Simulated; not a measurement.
# FeMn, CAM-B3LYP: a self-consistent calculation at fixed positions

Program: an electronic-structure code (development build), plane waves with its own PAW datasets. The system is an isolated atom, molecule or cluster in a periodic box.

## Input

Lengths are in Å, energies in eV and positions fractional. Keys for the starting density, mixing and convergence are left out.

```yaml
crystal:
  lattice:
    - [11.477404, 0.0, 0.0]
    - [0.0, 11.448013, 0.0]
    - [0.0, 0.0, 12.097749]
  atoms:
    - { symbol: Fe, position: [0.55982023, 0.421400916, 0.587607986], spin: 4.0 }
    - { symbol: Mn, position: [0.44017977, 0.578599084, 0.412392014], spin: -5.0 }
kpoints:
  mp_grid: { grid: [1, 1, 1], shift: [0, 0, 0] }
magnetization:
  spin_polarized: true
scf:
  occupations: { method: fermi_dirac }
hamiltonian:
  pseudopotentials: { kind: paw }
  xc: cam_b3lyp
basis:
  ecutwfc: 420
```

## Result

- Free energy: -8387.5684 eV per cell, -4193.7842 eV per atom (its zero depends on the PAW datasets)
- Energy extrapolated to zero smearing: -8387.5684 eV per cell
- Valence electrons: 31
- k-points at the start of the run: 1
- Spin: collinear
- Total spin moment of the cell: about -1.0 μB

Electrons near each atom are the smooth valence density's integral over a sphere (radii in Å: Fe 1.40, Mn 1.40). The spheres may overlap, only waves up to 11 Å⁻¹ are summed, and the values aren't ionic charges. The spin moments are the program's own, from other spheres that don't overlap.

| Atom | Electrons | Spin moment, μB |
|---|---|---|
| Fe 1 | 14.69 | 3.84 |
| Mn 2 | 13.57 | -4.84 |

Long-wave Fourier components of the smooth valence density, as its integral over the cell times exp(-iG·r), in electrons:

| h k l | d, Å | Re | Im |
|---|---|---|---|
| 0 0 1 | 12.098 | -25.6 | 0.55 |
| 1 0 0 | 11.477 | -27.9 | 0.39 |
| 0 1 0 | 11.448 | -26.4 | -0.50 |
| 1 0 1 | 8.326 | 17.5 | -0.86 |
| 1 0 -1 | 8.326 | 28.7 | 0.18 |
| 0 1 1 | 8.315 | 29.1 | -0.06 |
| 0 1 -1 | 8.315 | 14.6 | 0.93 |
| 1 1 0 | 8.105 | 28.8 | 0.13 |
| 1 -1 0 | 8.105 | 18.7 | -0.81 |
| 1 1 1 | 6.734 | -25.7 | 0.46 |
| 1 1 -1 | 6.734 | -22.2 | -0.67 |
| 1 -1 1 | 6.734 | -4.21 | 1.08 |
| 1 -1 -1 | 6.734 | -26.8 | 0.33 |
| 0 0 2 | 6.049 | 12.5 | -0.95 |

This state isn't known to be the ground state.
